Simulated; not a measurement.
# La2Sn6, a composed functional: a self-consistent calculation at fixed positions

Program: an electronic-structure code (development build), plane waves with its own PAW datasets. The cell is disordered. It was generated, and needn't be a real material.

## Input

Lengths are in Å, energies in eV and positions fractional. Keys for the starting density, mixing and convergence are left out.

```yaml
crystal:
  lattice:
    - [6.35983, 0.119821, 0.97494]
    - [-2.048184, 5.924875, 0.024078]
    - [-0.207494, 1.794137, 6.095144]
  atoms:
    - { symbol: La, position: [0.686463, 0.68235, 0.703109] }
    - { symbol: La, position: [0.443722, 0.399146, 0.310994] }
    - { symbol: Sn, position: [0.20927, 0.762944, 0.701525] }
    - { symbol: Sn, position: [0.901501, 0.241386, 0.389294] }
    - { symbol: Sn, position: [0.557998, 0.122917, 0.771325] }
    - { symbol: Sn, position: [0.095326, 0.274596, 0.949888] }
    - { symbol: Sn, position: [0.365418, 0.897042, 0.232791] }
    - { symbol: Sn, position: [0.955354, 0.77086, 0.094309] }
kpoints:
  mp_grid: { grid: [3, 3, 3], shift: [0.0, 0.0, 0.0] }
magnetization:
  spin_polarized: false
scf:
  occupations: { method: fermi_dirac }
  lower_state_search: "off"
hamiltonian:
  pseudopotentials: { kind: paw }
  xc: { exchange: { b88: 0.76, rpbe: 0.24 }, correlation: pbesol }
basis:
  ecutwfc: 420
```

## Result

- Free energy: -48870.3944 eV per cell, -6108.7993 eV per atom (its zero depends on the PAW datasets)
- Energy extrapolated to zero smearing: -48870.3063 eV per cell
- Valence electrons: 106
- k-points at the start of the run: 14
- Spin: not polarised

Electrons near each atom are the smooth valence density's integral over a sphere (radii in Å: La 1.40, Sn 1.40). The spheres may overlap, only waves up to 11 Å⁻¹ are summed, and the values aren't ionic charges.

| Atom | Electrons |
|---|---|
| La 1 | 8.28 |
| La 2 | 8.28 |
| Sn 3 | 12.43 |
| Sn 4 | 12.32 |
| Sn 5 | 12.41 |
| Sn 6 | 12.27 |
| Sn 7 | 12.37 |
| Sn 8 | 12.36 |

Long-wave Fourier components of the smooth valence density, as the integral over the cell of the density times exp(-iG·r), in electrons:

| h k l | d, Å | Re | Im |
|---|---|---|---|
| 1 0 0 | 5.975 | 4.12 | -7.98 |
| 0 0 1 | 5.947 | 5.91 | 0.92 |
| 0 1 0 | 5.625 | 9.46 | 1.38 |
| 1 -1 0 | 5.096 | -14.3 | -3.28 |
| 0 1 1 | 5.011 | -0.16 | 4.13 |
| 1 0 1 | 4.782 | 8.07 | -12.0 |
| 1 -1 -1 | 4.107 | 7.08 | 0.86 |
| 1 0 -1 | 3.811 | 10.9 | -0.27 |
| 1 -1 1 | 3.669 | 9.27 | -9.58 |
| 1 1 1 | 3.618 | -24.4 | 0.63 |
| 0 1 -1 | 3.537 | 4.91 | 2.52 |
| 1 1 0 | 3.520 | 1.87 | -3.47 |
| 2 -1 0 | 3.140 | 7.15 | 19.4 |
| 0 1 2 | 3.092 | 22.5 | -15.6 |

This state isn't known to be the ground state.
